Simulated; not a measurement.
# Sn2, a composed functional: a self-consistent calculation at fixed positions

Program: an electronic-structure code (development build), plane waves with its own PAW datasets. The cell is a known structure type with other elements put in, at an estimated volume. It was generated, and needn't be a real material.

## Input

Lengths are in Å, energies in eV and positions fractional. Keys for the starting density, mixing and convergence are left out.

```yaml
crystal:
  lattice:
    - [0.0, 3.234879, 3.234879]
    - [3.234879, 0.0, 3.234879]
    - [3.234879, 3.234879, 0.0]
  atoms:
    - { symbol: Sn, position: [0.0, 0.0, 0.0] }
    - { symbol: Sn, position: [0.25, 0.25, 0.25] }
kpoints:
  mp_grid: { grid: [5, 5, 5], shift: [0.0, 0.0, 0.0] }
magnetization:
  spin_polarized: false
scf:
  occupations: { method: fermi_dirac }
  lower_state_search: "off"
hamiltonian:
  pseudopotentials: { kind: paw }
  xc:
    exchange: { pbe: { weight: 1.0, kappa: 1.219, mu: 0.1288 } }
    correlation: pbesol
basis:
  ecutwfc: 420
```

## Result

- Free energy: -11913.4141 eV per cell, -5956.7070 eV per atom (its zero depends on the PAW datasets)
- Energy extrapolated to zero smearing: -11913.4083 eV per cell
- Valence electrons: 28
- k-points at the start of the run: 10
- Spin: not polarised

Electrons near each atom are the smooth valence density's integral over a sphere (radii in Å: Sn 1.40). The spheres may overlap, only waves up to 11 Å⁻¹ are summed, and the values aren't ionic charges.

| Atom | Electrons |
|---|---|
| Sn 1 | 12.34 |
| Sn 2 | 12.34 |

Long-wave Fourier components of the smooth valence density, as its integral over the cell times exp(-iG·r), in electrons:

| h k l | d, Å | Re | Im |
|---|---|---|---|
| 0 0 1 | 3.735 | 9.63 | -9.63 |
| 0 1 0 | 3.735 | 9.63 | -9.63 |
| 1 0 0 | 3.735 | 9.63 | -9.63 |
| 1 1 1 | 3.735 | 9.63 | 9.63 |
| 0 1 -1 | 2.287 | 12.3 | 0.00 |
| 1 0 -1 | 2.287 | 12.3 | 0.00 |
| 1 1 2 | 2.287 | 12.3 | 0.00 |
| 1 2 1 | 2.287 | 12.3 | 0.00 |
| 1 -1 0 | 2.287 | 12.3 | 0.00 |
| 2 1 1 | 2.287 | 12.3 | 0.00 |
| 0 1 2 | 1.951 | 4.97 | 4.97 |
| 0 2 1 | 1.951 | 4.97 | 4.97 |
| 1 0 2 | 1.951 | 4.97 | 4.97 |
| 1 1 -1 | 1.951 | 4.97 | -4.97 |

This state isn't known to be the ground state.
